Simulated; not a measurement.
# Se2, r2SCAN: a self-consistent calculation at fixed positions

Program: an electronic-structure code (development build), plane waves with its own PAW datasets. The system is an isolated atom, molecule or cluster in a periodic box.

## Input

Lengths are in Å, energies in eV and positions fractional. Keys for the starting density, mixing and convergence are left out.

```yaml
crystal:
  lattice:
    - [10.852893, 0.0, 0.0]
    - [0.0, 11.295612, 0.0]
    - [0.0, 0.0, 11.985185]
  atoms:
    - { symbol: Se, position: [0.648607, 0.293167, 0.590232] }
    - { symbol: Se, position: [0.63443, 0.452645, 0.716192] }
kpoints:
  mp_grid: { grid: [1, 1, 1], shift: [0.0, 0.0, 0.0] }
magnetization:
  spin_polarized: false
scf:
  occupations: { method: fermi_dirac, width: 0.0238 }
  lower_state_search: "off"
hamiltonian:
  pseudopotentials: { kind: paw }
  xc: r2scan
basis:
  ecutwfc: 500
```

## Result

- Free energy: -10954.0530 eV per cell, -5477.0265 eV per atom (its zero depends on the PAW datasets)
- Energy extrapolated to zero smearing: -10954.0200 eV per cell
- Valence electrons: 32
- k-points at the start of the run: 1
- Spin: not polarised

Electrons near each atom are the smooth valence density's integral over a sphere (radii in Å: Se 1.40). The spheres may overlap, only waves up to 11 Å⁻¹ are summed, and the values aren't ionic charges.

| Atom | Electrons |
|---|---|
| Se 1 | 14.71 |
| Se 2 | 14.71 |

Long-wave Fourier components of the smooth valence density, as its integral over the cell times exp(-iG·r), in electrons:

| h k l | d, Å | Re | Im |
|---|---|---|---|
| 0 0 1 | 11.985 | -16.4 | 23.5 |
| 0 1 0 | 11.296 | -19.0 | -19.5 |
| 1 0 0 | 10.853 | -19.4 | 23.9 |
| 0 1 1 | 8.220 | 18.6 | -3.08 |
| 0 1 -1 | 8.220 | -5.65 | 29.3 |
| 1 0 1 | 8.045 | -7.80 | -27.0 |
| 1 0 -1 | 8.045 | 27.0 | 1.99 |
| 1 1 0 | 7.826 | 26.7 | -2.43 |
| 1 -1 0 | 7.826 | -2.98 | -25.4 |
| 1 1 1 | 6.553 | -9.50 | 16.7 |
| 1 1 -1 | 6.553 | -18.6 | -22.1 |
| 1 -1 1 | 6.553 | 25.3 | 13.5 |
| 1 -1 -1 | 6.553 | -12.9 | 11.4 |
| 0 0 2 | 5.993 | -6.98 | -18.9 |

This state isn't known to be the ground state.
